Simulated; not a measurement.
# Os2B3Si, PBE: a self-consistent calculation at fixed positions

Program: an electronic-structure code (development build), plane waves with its own PAW datasets. The cell is a crystal's, with a point defect. It was generated, and needn't be a real material.

## Input

Lengths are in Å, energies in eV and positions fractional. Keys for the starting density, mixing and convergence are left out.

```yaml
crystal:
  lattice:
    - [4.987767, 0.071096, -0.016873]
    - [0.043592, 3.060395, -0.118784]
    - [-0.014683, -0.16858, 4.448711]
  atoms:
    - { symbol: Os, position: [0.988879, 0.004481, 0.201695] }
    - { symbol: Os, position: [0.506327, 0.490778, 0.886762] }
    - { symbol: B, position: [0.816324, 0.981067, 0.641507] }
    - { symbol: B, position: [0.208871, 0.945843, 0.601858] }
    - { symbol: B, position: [0.322655, 0.46344, 0.350198] }
    - { symbol: Si, position: [0.657038, 0.486252, 0.373608] }
kpoints:
  mp_grid: { grid: [4, 6, 4], shift: [0.5, 0.0, 0.0] }
magnetization:
  spin_polarized: false
scf:
  occupations: { method: fermi_dirac }
  lower_state_search: "off"
hamiltonian:
  pseudopotentials: { kind: paw }
  xc: pbe
basis:
  ecutwfc: 420
```

## Result

- Free energy: -23869.1996 eV per cell, -3978.1999 eV per atom (its zero depends on the PAW datasets)
- Energy extrapolated to zero smearing: -23869.1575 eV per cell
- Valence electrons: 45
- k-points at the start of the run: 48
- Spin: not polarised

Electrons near each atom are the smooth valence density's integral over a sphere (radii in Å: Os 1.40, B 1.15, Si 1.40). The spheres may overlap, only waves up to 11 Å⁻¹ are summed, and the values aren't ionic charges.

| Atom | Electrons |
|---|---|
| Os 1 | 15.12 |
| Os 2 | 14.96 |
| B 3 | 3.03 |
| B 4 | 2.90 |
| B 5 | 3.36 |
| Si 6 | 5.07 |

Long-wave Fourier components of the smooth valence density, as its integral over the cell times exp(-iG·r), in electrons:

| h k l | d, Å | Re | Im |
|---|---|---|---|
| 1 0 0 | 4.986 | -0.93 | 1.41 |
| 0 0 1 | 4.439 | 7.02 | -4.11 |
| 1 0 -1 | 3.324 | -4.27 | 15.0 |
| 1 0 1 | 3.307 | -4.52 | -13.2 |
| 0 1 0 | 3.053 | 0.05 | -0.64 |
| 1 1 0 | 2.637 | 17.3 | 1.14 |
| 0 1 -1 | 2.610 | -3.44 | 9.07 |
| 1 -1 0 | 2.572 | 16.5 | 0.14 |
| 2 0 0 | 2.493 | 12.2 | 0.97 |
| 0 1 1 | 2.430 | -4.06 | -9.55 |
| 1 1 -1 | 2.339 | 5.61 | 1.90 |
| 1 -1 1 | 2.287 | 7.23 | -2.56 |
| 0 0 2 | 2.219 | -4.44 | 2.37 |
| 1 1 1 | 2.201 | 5.94 | -1.90 |

This state isn't known to be the ground state.
